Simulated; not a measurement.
# GeSiFe4V2, PBE: a self-consistent calculation at fixed positions

Program: an electronic-structure code (development build), plane waves with its own PAW datasets. The cell is a crystal's, with a point defect. It was generated, and needn't be a real material.

## Input

Lengths are in Å, energies in eV and positions fractional. Keys for the starting density, mixing and convergence are left out.

```yaml
crystal:
  lattice:
    - [-2.90677, 5.822905, 2.882614]
    - [2.892644, -0.02351, 2.915507]
    - [2.854668, 2.878169, 0.014466]
  atoms:
    - { symbol: Ge, position: [0.261989, 0.759331, 0.497638] }
    - { symbol: Si, position: [0.754805, 0.281445, 0.512825] }
    - { symbol: Fe, position: [0.125037, 0.369896, 0.214878] }
    - { symbol: Fe, position: [0.636788, 0.846512, 0.26806] }
    - { symbol: Fe, position: [0.367504, 0.126915, 0.737017] }
    - { symbol: Fe, position: [0.872495, 0.638435, 0.758412] }
    - { symbol: V, position: [0.9895, 0.011225, 0.972896] }
    - { symbol: V, position: [0.491068, 0.436463, 0.058806] }
kpoints:
  mp_grid: { grid: [3, 5, 5], shift: [0.0, 0.0, 0.0] }
magnetization:
  spin_polarized: false
scf:
  occupations: { method: fermi_dirac }
  lower_state_search: "off"
hamiltonian:
  pseudopotentials: { kind: paw }
  xc: pbe
basis:
  ecutwfc: 420
```

## Result

- Free energy: -28679.6452 eV per cell, -3584.9557 eV per atom (its zero depends on the PAW datasets)
- Energy extrapolated to zero smearing: -28679.4795 eV per cell
- Valence electrons: 108
- k-points at the start of the run: 38
- Spin: not polarised

Electrons near each atom are the smooth valence density's integral over a sphere (radii in Å: Ge 1.40, Si 1.40, Fe 1.40, V 1.40). The spheres may overlap, only waves up to 11 Å⁻¹ are summed, and the values aren't ionic charges.

| Atom | Electrons |
|---|---|
| Ge 1 | 13.43 |
| Si 2 | 3.76 |
| Fe 3 | 16.10 |
| Fe 4 | 16.16 |
| Fe 5 | 16.17 |
| Fe 6 | 16.13 |
| V 7 | 12.57 |
| V 8 | 12.58 |

Long-wave Fourier components of the smooth valence density, as its integral over the cell times exp(-iG·r), in electrons:

| h k l | d, Å | Re | Im |
|---|---|---|---|
| 1 0 0 | 6.689 | 0.27 | -9.08 |
| 0 1 0 | 3.511 | 0.24 | 6.42 |
| 1 0 1 | 3.478 | 5.68 | 11.9 |
| 0 1 1 | 3.470 | -3.19 | -8.31 |
| 1 -1 0 | 3.370 | 11.2 | -2.22 |
| 2 0 0 | 3.345 | 2.92 | 3.91 |
| 1 1 1 | 3.334 | 3.26 | 3.72 |
| 0 0 1 | 3.311 | 6.48 | -1.45 |
| 2 0 1 | 2.900 | -18.3 | -2.38 |
| 1 1 0 | 2.900 | -19.2 | 0.90 |
| 1 -1 -1 | 2.877 | -17.7 | 2.85 |
| 2 -1 0 | 2.676 | -0.66 | 14.7 |
| 2 1 1 | 2.658 | -3.36 | 9.04 |
| 1 0 -1 | 2.632 | 4.02 | 3.00 |

This state isn't known to be the ground state.
